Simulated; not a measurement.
# YbPd2Si2, PBE: a self-consistent calculation at fixed positions

Program: an electronic-structure code (development build), plane waves with its own PAW datasets. The cell matches entry 1538947 of the Crystallography Open Database, at 1.035 times its volume per atom.

## Input

Lengths are in Å, energies in eV and positions fractional. Keys for the starting density, mixing and convergence are left out.

```yaml
crystal:
  lattice:
    - [-2.07235337, 2.07235337, 4.9957977]
    - [2.07235337, -2.07235337, 4.9957977]
    - [2.07235337, 2.07235337, -4.9957977]
  atoms:
    - { symbol: Yb, position: [0.0, 0.0, 0.0] }
    - { symbol: Pd, position: [0.75, 0.25, 0.5] }
    - { symbol: Pd, position: [0.25, 0.75, 0.5] }
    - { symbol: Si, position: [0.375, 0.375, 0.0] }
    - { symbol: Si, position: [0.625, 0.625, 0.0] }
kpoints:
  mp_grid: { grid: [5, 5, 6], shift: [0.0, 0.0, 0.5] }
magnetization:
  spin_polarized: true
scf:
  occupations: { method: fermi_dirac }
hamiltonian:
  pseudopotentials: { kind: paw }
  xc: pbe
basis:
  ecutwfc: 420
```

## Result

- Free energy: -29016.5040 eV per cell, -5803.3008 eV per atom (its zero depends on the PAW datasets)
- Energy extrapolated to zero smearing: -29016.4169 eV per cell
- Valence electrons: 68
- k-points at the start of the run: 45
- Spin: collinear, with every site's spin moment under 0.01 μB

Electrons near each atom are the smooth valence density's integral over a sphere (radii in Å: Yb 1.40, Pd 1.40, Si 1.40). The spheres may overlap, only waves up to 11 Å⁻¹ are summed, and the values aren't ionic charges.

| Atom | Electrons |
|---|---|
| Yb 1 | 21.98 |
| Pd 2 | 17.62 |
| Pd 3 | 17.62 |
| Si 4 | 3.69 |
| Si 5 | 3.69 |

Long-wave Fourier components of the smooth valence density, as its integral over the cell times exp(-iG·r), in electrons:

| h k l | d, Å | Re | Im |
|---|---|---|---|
| 1 1 -1 | 4.996 | -10.0 | 0.00 |
| 0 1 0 | 3.828 | 16.0 | 0.00 |
| 0 1 -1 | 3.828 | 16.0 | 0.00 |
| 1 0 0 | 3.828 | 16.0 | 0.00 |
| 1 0 -1 | 3.828 | 16.0 | 0.00 |
| 0 0 1 | 2.931 | -4.70 | 0.00 |
| 1 -1 0 | 2.931 | -4.71 | 0.00 |
| 1 2 -2 | 2.596 | 15.8 | 0.00 |
| 1 2 -1 | 2.596 | 15.8 | 0.00 |
| 2 1 -2 | 2.596 | 15.8 | 0.00 |
| 2 1 -1 | 2.596 | 15.8 | 0.00 |
| 2 0 -1 | 2.528 | 34.5 | 0.00 |
| 0 2 -1 | 2.528 | 34.5 | 0.00 |
| 1 1 0 | 2.528 | 34.5 | 0.00 |

This state isn't known to be the ground state.
